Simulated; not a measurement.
# Ce6Ga2, PBE: a self-consistent calculation at fixed positions

Program: an electronic-structure code (development build), plane waves with its own PAW datasets. The cell matches entry 1525487 of the Crystallography Open Database, at 1.002 times its volume per atom.

## Input

Lengths are in Å, energies in eV and positions fractional. Keys for the starting density, mixing and convergence are left out.

```yaml
crystal:
  lattice:
    - [10.80705506, 0.0, 0.0]
    - [0.0, 5.40352753, 0.0]
    - [0.0, 0.0, 5.40352753]
  atoms:
    - { symbol: Ce, position: [0.0, 0.5, 0.5] }
    - { symbol: Ce, position: [0.5, 0.5, 0.5] }
    - { symbol: Ce, position: [0.25, 0.0, 0.5] }
    - { symbol: Ce, position: [0.75, 0.0, 0.5] }
    - { symbol: Ce, position: [0.25, 0.5, 0.0] }
    - { symbol: Ce, position: [0.75, 0.5, 0.0] }
    - { symbol: Ga, position: [0.0, 0.0, 0.0] }
    - { symbol: Ga, position: [0.5, 0.0, 0.0] }
kpoints:
  mp_grid: { grid: [2, 4, 4], shift: [0.0, 0.5, 0.5] }
magnetization:
  spin_polarized: true
scf:
  occupations: { method: fermi_dirac }
hamiltonian:
  pseudopotentials: { kind: paw }
  xc: pbe
basis:
  ecutwfc: 420
```

## Result

- Free energy: -47018.0073 eV per cell, -5877.2509 eV per atom (its zero depends on the PAW datasets)
- Energy extrapolated to zero smearing: -47017.4113 eV per cell
- Valence electrons: 98
- k-points at the start of the run: 6
- Spin: collinear
- Total spin moment of the cell: about 9.6 μB

Electrons near each atom are the smooth valence density's integral over a sphere (radii in Å: Ce 1.40, Ga 1.40). The spheres may overlap, only waves up to 11 Å⁻¹ are summed, and the values aren't ionic charges. The spin moments are the program's own, from other spheres that don't overlap.

| Atom | Electrons | Spin moment, μB |
|---|---|---|
| Ce 1 | 9.27 | 1.40 |
| Ce 2 | 9.27 | 1.40 |
| Ce 3 | 9.27 | 1.41 |
| Ce 4 | 9.27 | 1.41 |
| Ce 5 | 9.27 | 1.41 |
| Ce 6 | 9.27 | 1.41 |
| Ga 7 | 11.65 | -0.09 |
| Ga 8 | 11.65 | -0.09 |

Long-wave Fourier components of the smooth valence density, as its integral over the cell times exp(-iG·r), in electrons:

| h k l | d, Å | Re | Im |
|---|---|---|---|
| 0 0 1 | 5.404 | 5.70 | 0.00 |
| 0 1 0 | 5.404 | 5.70 | 0.00 |
| 2 0 0 | 5.404 | 5.71 | 0.00 |
| 0 1 1 | 3.821 | 7.90 | 0.00 |
| 0 1 -1 | 3.821 | 7.90 | 0.00 |
| 2 0 1 | 3.821 | 7.91 | 0.00 |
| 2 0 -1 | 3.821 | 7.91 | 0.00 |
| 2 1 0 | 3.821 | 7.91 | 0.00 |
| 2 -1 0 | 3.821 | 7.91 | 0.00 |
| 2 1 1 | 3.120 | 47.4 | 0.00 |
| 2 1 -1 | 3.120 | 47.4 | 0.00 |
| 2 -1 1 | 3.120 | 47.4 | 0.00 |
| 2 -1 -1 | 3.120 | 47.4 | 0.00 |
| 0 0 2 | 2.702 | 39.8 | 0.00 |

This state isn't known to be the ground state. An open f shell has many self-consistent states, and a run often ends in a higher one.
